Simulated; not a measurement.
# Cs2FeF6Na, PBE: a self-consistent calculation at fixed positions

Program: an electronic-structure code (development build), plane waves with its own PAW datasets. The cell is strained, with displaced atoms. It was generated, and needn't be a real material.

## Input

Lengths are in Å, energies in eV and positions fractional. Keys for the starting density, mixing and convergence are left out.

```yaml
crystal:
  lattice:
    - [0.053947, 4.289046, 4.368807]
    - [4.421218, -0.031582, 4.454336]
    - [4.512215, 4.465572, -0.122579]
  atoms:
    - { symbol: Cs, position: [0.208124, 0.29808, 0.225953] }
    - { symbol: Cs, position: [0.75498, 0.688578, 0.79286] }
    - { symbol: Fe, position: [0.954637, 0.987521, 0.044735] }
    - { symbol: F, position: [0.790903, 0.237429, 0.20596] }
    - { symbol: F, position: [0.227216, 0.758836, 0.231218] }
    - { symbol: F, position: [0.209347, 0.8026, 0.786239] }
    - { symbol: F, position: [0.78081, 0.227254, 0.805637] }
    - { symbol: F, position: [0.231023, 0.212507, 0.818718] }
    - { symbol: F, position: [0.824571, 0.765689, 0.219359] }
    - { symbol: Na, position: [0.514388, 0.526718, 0.491268] }
kpoints:
  mp_grid: { grid: [4, 4, 4], shift: [0.5, 0.0, 0.5] }
magnetization:
  spin_polarized: false
scf:
  occupations: { method: fermi_dirac }
  lower_state_search: "off"
hamiltonian:
  pseudopotentials: { kind: paw }
  xc: pbe
basis:
  ecutwfc: 420
```

## Result

- Free energy: -22164.5313 eV per cell, -2216.4531 eV per atom (its zero depends on the PAW datasets)
- Energy extrapolated to zero smearing: -22164.4024 eV per cell
- Valence electrons: 85
- k-points at the start of the run: 32
- Spin: not polarised

Electrons near each atom are the smooth valence density's integral over a sphere (radii in Å: Cs 1.40, Fe 1.40, F 0.96, Na 1.40). The spheres may overlap, only waves up to 11 Å⁻¹ are summed, and the values aren't ionic charges.

| Atom | Electrons |
|---|---|
| Cs 1 | 6.74 |
| Cs 2 | 6.72 |
| Fe 3 | 17.23 |
| F 4 | 6.72 |
| F 5 | 6.68 |
| F 6 | 6.67 |
| F 7 | 6.71 |
| F 8 | 6.66 |
| F 9 | 6.86 |
| Na 10 | 8.17 |

Long-wave Fourier components of the smooth valence density, as the integral over the cell of the density times exp(-iG·r), in electrons:

| h k l | d, Å | Re | Im |
|---|---|---|---|
| 0 0 1 | 5.271 | 18.4 | -5.01 |
| 0 1 0 | 5.128 | 8.23 | 1.98 |
| 1 1 1 | 5.081 | 14.3 | 1.42 |
| 1 0 0 | 4.997 | 16.3 | 3.77 |
| 1 1 0 | 4.469 | 23.4 | 1.00 |
| 0 1 1 | 4.438 | 23.7 | -3.70 |
| 1 0 1 | 4.388 | 24.1 | -2.49 |
| 0 1 -1 | 3.207 | 14.0 | -2.15 |
| 1 1 2 | 3.172 | 15.3 | -3.97 |
| 1 0 -1 | 3.160 | 15.0 | 8.15 |
| 1 2 1 | 3.138 | 14.1 | 3.69 |
| 1 -1 0 | 3.071 | 13.4 | 0.11 |
| 2 1 1 | 3.060 | 14.9 | 7.47 |
| 1 1 -1 | 2.738 | -1.95 | 7.72 |

This state isn't known to be the ground state. Spin polarisation was switched off, and a magnetic state may lie much lower.
